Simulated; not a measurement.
# Co6O8, PBE: a self-consistent calculation at fixed positions

Program: an electronic-structure code (development build), plane waves with its own PAW datasets. The cell is a slab in vacuum. It was generated, and needn't be a real material.

## Input

Lengths are in Å, energies in eV and positions fractional. Keys for the starting density, mixing and convergence are left out.

```yaml
crystal:
  lattice:
    - [5.880984, 0.0, 0.0]
    - [-3.093015, -9.515216, 0.0]
    - [0.0, 0.0, 10.893509]
  atoms:
    - { symbol: Co, position: [0.287291, 0.985785, 0.058995] }
    - { symbol: Co, position: [0.481932, 0.363409, 0.119302] }
    - { symbol: Co, position: [0.394246, 0.669072, 0.101987] }
    - { symbol: Co, position: [0.743237, 0.901922, 0.210935] }
    - { symbol: Co, position: [0.890635, 0.173216, 0.089642] }
    - { symbol: Co, position: [0.8914, 0.685789, 0.090153] }
    - { symbol: O, position: [0.589665, 0.034958, 0.154352] }
    - { symbol: O, position: [0.589025, 0.564611, 0.143146] }
    - { symbol: O, position: [0.079947, 0.547341, 0.140963] }
    - { symbol: O, position: [0.722599, 0.307398, 0.027801] }
    - { symbol: O, position: [0.195891, 0.796191, 0.025477] }
    - { symbol: O, position: [0.190371, 0.309247, 0.020512] }
    - { symbol: O, position: [0.033498, 0.038884, 0.157482] }
    - { symbol: O, position: [0.695508, 0.806498, 0.051414] }
kpoints:
  mp_grid: { grid: [3, 2, 1], shift: [0.5, 0.0, 0.0] }
magnetization:
  spin_polarized: false
scf:
  occupations: { method: fermi_dirac }
  lower_state_search: "off"
hamiltonian:
  pseudopotentials: { kind: paw }
  xc: pbe
basis:
  ecutwfc: 420
```

## Result

- Free energy: -35277.6030 eV per cell, -2519.8288 eV per atom (its zero depends on the PAW datasets)
- Energy extrapolated to zero smearing: -35277.1736 eV per cell
- Valence electrons: 150
- k-points at the start of the run: 4
- Spin: not polarised

Electrons near each atom are the smooth valence density's integral over a sphere (radii in Å: Co 1.39, O 0.95). The spheres may overlap, only waves up to 11 Å⁻¹ are summed, and the values aren't ionic charges.

| Atom | Electrons |
|---|---|
| Co 1 | 16.52 |
| Co 2 | 16.48 |
| Co 3 | 16.95 |
| Co 4 | 16.63 |
| Co 5 | 16.59 |
| Co 6 | 16.83 |
| O 7 | 5.53 |
| O 8 | 5.60 |
| O 9 | 5.41 |
| O 10 | 5.40 |
| O 11 | 5.55 |
| O 12 | 5.39 |
| O 13 | 5.54 |
| O 14 | 5.53 |

Long-wave Fourier components of the smooth valence density, as its integral over the cell times exp(-iG·r), in electrons:

| h k l | d, Å | Re | Im |
|---|---|---|---|
| 0 0 1 | 10.893 | 110 | -84.1 |
| 0 1 0 | 9.515 | 11.9 | 14.8 |
| 0 1 1 | 7.166 | 15.7 | -1.10 |
| 0 1 -1 | 7.166 | -7.78 | 15.6 |
| 1 -1 0 | 5.644 | 12.6 | 6.99 |
| 1 0 0 | 5.593 | -5.58 | 10.9 |
| 0 0 2 | 5.447 | 29.7 | -104 |
| 1 -1 1 | 5.011 | 15.1 | -16.3 |
| 1 -1 -1 | 5.011 | -7.85 | 10.4 |
| 1 0 1 | 4.976 | 12.8 | 4.69 |
| 1 0 -1 | 4.976 | -17.7 | -7.18 |
| 0 2 0 | 4.758 | -7.87 | -2.22 |
| 0 1 2 | 4.727 | 5.10 | -4.59 |
| 0 1 -2 | 4.727 | -14.3 | -3.57 |

This state isn't known to be the ground state.
